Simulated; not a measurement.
# BaCo2O3, r2SCAN +U with spin-orbit coupling: a self-consistent calculation at fixed positions

Program: an electronic-structure code (development build), plane waves with its own PAW datasets. The cell is a known structure type with other elements put in, at an estimated volume. It was generated, and needn't be a real material.

## Input

Lengths are in Å, energies in eV and positions fractional. Keys for the starting density, mixing and convergence are left out.

```yaml
crystal:
  lattice:
    - [0.0, 0.0, 3.523179]
    - [0.0, -4.34942, 0.0]
    - [5.439006, 2.17471, -1.761589]
  atoms:
    - { symbol: Ba, position: [0.5, 0.0, 0.0] }
    - { symbol: Co, position: [0.1883, 0.6883, 0.3766], spin: 3, spin_axis: [0.88919, 0.35553, -0.28799] }
    - { symbol: Co, position: [0.8117, 0.3117, 0.6234], spin: 3, spin_axis: [0.88919, 0.35553, -0.28799] }
    - { symbol: O, position: [0.203, 0.203, 0.406] }
    - { symbol: O, position: [0.797, 0.797, 0.594] }
    - { symbol: O, position: [0.0, 0.5, 0.0] }
kpoints:
  mp_grid: { grid: [5, 5, 4], shift: [0.0, 0.0, 0.0] }
magnetization:
  noncollinear: true
  spin_orbit: true
scf:
  occupations: { method: fermi_dirac, width: 0.0125 }
hamiltonian:
  pseudopotentials: { kind: paw_fr }
  xc: r2scan
  hubbard:
    projectors: all-electron-ortho-atomic
    sites: [{ species: Co, l: d, u_eff: 5.23 }]
basis:
  ecutwfc: 500
```

## Result

- Free energy: -17917.4397 eV per cell, -2986.2399 eV per atom (its zero depends on the PAW datasets)
- Energy extrapolated to zero smearing: -17917.4397 eV per cell
- Valence electrons: 62
- k-points at the start of the run: 100 (the crystal's symmetry wasn't imposed)
- Spin: spinor wavefunctions
- Total spin moment of the cell: about (5.3, 2.1, -1.7) μB

Electrons near each atom are the smooth valence density's integral over a sphere (radii in Å: Ba 1.40, Co 1.39, O 0.95). The spheres may overlap, only waves up to 11 Å⁻¹ are summed, and the values aren't ionic charges. The spin moments are the program's own, under a smooth weight round each atom that overlaps its neighbours', so an atom can show some of a neighbour's spin and they needn't add up to the total.

| Atom | Electrons | Spin moment (x, y, z), μB |
|---|---|---|
| Ba 1 | 7.40 | 0.00, 0.00, 0.00 |
| Co 2 | 16.27 | 2.38, 0.95, -0.77 |
| Co 3 | 16.27 | 2.38, 0.95, -0.77 |
| O 4 | 5.70 | 0.27, 0.11, -0.09 |
| O 5 | 5.70 | 0.27, 0.11, -0.09 |
| O 6 | 5.69 | 0.19, 0.08, -0.06 |

Eigenvalues of the Hubbard occupation matrices (spin and orbital together):

- Co 2 3d: 0.06 0.06 0.10 0.99 0.99 0.99 1.00 1.00 1.00 1.00
- Co 3 3d: 0.06 0.06 0.10 0.99 0.99 0.99 1.00 1.00 1.00 1.00

Long-wave Fourier components of the smooth valence density, as its integral over the cell times exp(-iG·r), in electrons:

| h k l | d, Å | Re | Im |
|---|---|---|---|
| 0 0 1 | 5.439 | -18.4 | 0.00 |
| 0 1 0 | 4.039 | -7.48 | -0.02 |
| 0 1 -1 | 4.039 | -7.48 | -0.02 |
| 1 0 0 | 3.352 | 13.5 | 0.00 |
| 1 0 -1 | 3.352 | 13.5 | 0.00 |
| 0 1 1 | 2.785 | 13.8 | 0.02 |
| 0 1 -2 | 2.785 | 13.8 | 0.03 |
| 1 1 -1 | 2.738 | -22.3 | -0.01 |
| 1 -1 0 | 2.738 | -22.3 | 0.01 |
| 0 0 2 | 2.720 | 10.9 | 0.00 |
| 1 0 1 | 2.527 | -25.4 | 0.00 |
| 1 0 -2 | 2.527 | -25.4 | 0.00 |
| 1 1 0 | 2.445 | 3.43 | 0.03 |
| 1 -1 1 | 2.445 | 3.43 | -0.03 |

This state isn't known to be the ground state.
